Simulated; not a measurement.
# Ni4Sb4Mn4, r2SCAN: a self-consistent calculation at fixed positions

Program: an electronic-structure code (development build), plane waves with its own PAW datasets. The cell is a slab in vacuum. It was generated, and needn't be a real material.

## Input

Lengths are in Å, energies in eV and positions fractional. Keys for the starting density, mixing and convergence are left out.

```yaml
crystal:
  lattice:
    - [4.284073, 0.0, 0.0]
    - [2.266618, 3.678182, 0.0]
    - [0.0, 0.0, 29.82387234]
  atoms:
    - { symbol: Ni, position: [0.304752, 0.278137, 0.28500659] }
    - { symbol: Ni, position: [0.687135, 0.60366, 0.39847914] }
    - { symbol: Ni, position: [0.9678, 0.95122, 0.51016366] }
    - { symbol: Ni, position: [0.314226, 0.33283, 0.62865038] }
    - { symbol: Sb, position: [0.283904, 0.311552, 0.37161288] }
    - { symbol: Sb, position: [0.642452, 0.657591, 0.48538139] }
    - { symbol: Sb, position: [0.973151, 0.98963, 0.59611426] }
    - { symbol: Sb, position: [0.288975, 0.336315, 0.71499342] }
    - { symbol: Mn, position: [0.585932, 0.660512, 0.3126201] }
    - { symbol: Mn, position: [0.967598, 0.943898, 0.42748171] }
    - { symbol: Mn, position: [0.296144, 0.294325, 0.5407188] }
    - { symbol: Mn, position: [0.64582, 0.688963, 0.65787452] }
kpoints:
  mp_grid: { grid: [5, 5, 1], shift: [0.0, 0.5, 0.0] }
magnetization:
  spin_polarized: false
scf:
  occupations: { method: methfessel_paxton, width: 0.224 }
  lower_state_search: "off"
hamiltonian:
  pseudopotentials: { kind: paw }
  xc: r2scan
efield:
  axis: 3
  dipole_correction: true
basis:
  ecutwfc: 500
```

## Result

- Free energy: -64981.1985 eV per cell, -5415.0999 eV per atom (its zero depends on the PAW datasets)
- Energy extrapolated to zero smearing: -64981.1945 eV per cell
- Valence electrons: 192
- k-points at the start of the run: 13
- Spin: not polarised

Electrons near each atom are the smooth valence density's integral over a sphere (radii in Å: Ni 1.38, Sb 1.40, Mn 1.40). The spheres may overlap, only waves up to 11 Å⁻¹ are summed, and the values aren't ionic charges.

| Atom | Electrons |
|---|---|
| Ni 1 | 17.31 |
| Ni 2 | 17.94 |
| Ni 3 | 17.96 |
| Ni 4 | 17.81 |
| Sb 5 | 13.21 |
| Sb 6 | 13.24 |
| Sb 7 | 13.17 |
| Sb 8 | 12.95 |
| Mn 9 | 14.08 |
| Mn 10 | 14.31 |
| Mn 11 | 14.28 |
| Mn 12 | 14.13 |

Long-wave Fourier components of the smooth valence density, as its integral over the cell times exp(-iG·r), in electrons:

| h k l | d, Å | Re | Im |
|---|---|---|---|
| 0 0 1 | 29.824 | -131 | -7.27 |
| 0 0 2 | 14.912 | 17.2 | 3.31 |
| 0 0 3 | 9.941 | 35.9 | 5.26 |
| 0 0 4 | 7.456 | -11.9 | -3.34 |
| 0 0 5 | 5.965 | -16.7 | -8.06 |
| 0 0 6 | 4.971 | 8.89 | 9.09 |
| 0 0 7 | 4.261 | 1.09 | 11.6 |
| 1 1 0 | 3.756 | -27.3 | 8.70 |
| 0 0 8 | 3.728 | 19.4 | -36.7 |
| 1 1 1 | 3.727 | -11.6 | -2.88 |
| 1 1 -1 | 3.727 | 22.1 | -7.11 |
| 0 1 0 | 3.678 | -14.9 | -9.58 |
| 0 1 1 | 3.651 | 6.97 | 2.83 |
| 0 1 -1 | 3.651 | -6.83 | -8.12 |

This state isn't known to be the ground state.
